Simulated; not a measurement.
# Nb2VO4, LDA: a self-consistent calculation at fixed positions

Program: an electronic-structure code (development build), plane waves with its own PAW datasets. The cell is a known structure type with other elements put in, at an estimated volume. It was generated, and needn't be a real material.

## Input

Lengths are in Å, energies in eV and positions fractional. Keys for the starting density, mixing and convergence are left out.

```yaml
crystal:
  lattice:
    - [0.0, 3.3779436, 0.0]
    - [3.3779436, 0.0, 0.0]
    - [1.6889718, 1.6889718, -5.54506044]
  atoms:
    - { symbol: Nb, position: [0.35438, 0.35438, 0.29124] }
    - { symbol: Nb, position: [0.64562, 0.64562, 0.70876] }
    - { symbol: V, position: [0.0, 0.0, 0.0] }
    - { symbol: O, position: [0.5, 0.0, 0.0] }
    - { symbol: O, position: [0.0, 0.5, 0.0] }
    - { symbol: O, position: [0.15778, 0.15778, 0.68444] }
    - { symbol: O, position: [0.84222, 0.84222, 0.31556] }
kpoints:
  mp_grid: { grid: [6, 6, 3], shift: [0.5, 0.5, 0.5] }
magnetization:
  spin_polarized: false
scf:
  occupations: { method: fermi_dirac }
  lower_state_search: "off"
hamiltonian:
  pseudopotentials: { kind: paw }
  xc: lda
basis:
  ecutwfc: 420
```

## Result

- Free energy: -13964.1416 eV per cell, -1994.8774 eV per atom (its zero depends on the PAW datasets)
- Energy extrapolated to zero smearing: -13964.0503 eV per cell
- Valence electrons: 63
- k-points at the start of the run: 33
- Spin: not polarised

Electrons near each atom are the smooth valence density's integral over a sphere (radii in Å: Nb 1.40, V 1.40, O 0.95). The spheres may overlap, only waves up to 11 Å⁻¹ are summed, and the values aren't ionic charges.

| Atom | Electrons |
|---|---|
| Nb 1 | 11.44 |
| Nb 2 | 11.44 |
| V 3 | 17.28 |
| O 4 | 6.10 |
| O 5 | 6.10 |
| O 6 | 5.82 |
| O 7 | 5.82 |

Long-wave Fourier components of the smooth valence density, as its integral over the cell times exp(-iG·r), in electrons:

| h k l | d, Å | Re | Im |
|---|---|---|---|
| 0 0 1 | 5.545 | 12.4 | 0.00 |
| 0 1 0 | 3.231 | 4.98 | 0.00 |
| 0 1 1 | 3.231 | 4.98 | 0.00 |
| 1 0 0 | 3.231 | 4.98 | 0.00 |
| 1 0 1 | 3.231 | 4.98 | 0.00 |
| 0 0 2 | 2.772 | -0.09 | 0.00 |
| 0 1 2 | 2.494 | 9.63 | 0.00 |
| 0 1 -1 | 2.494 | 9.63 | 0.00 |
| 1 0 2 | 2.494 | 9.63 | 0.00 |
| 1 0 -1 | 2.494 | 9.63 | 0.00 |
| 1 1 1 | 2.389 | 16.9 | 0.00 |
| 1 -1 0 | 2.389 | 16.9 | 0.00 |
| 1 1 0 | 2.194 | -5.36 | 0.00 |
| 1 1 2 | 2.194 | -5.36 | 0.00 |

This state isn't known to be the ground state.
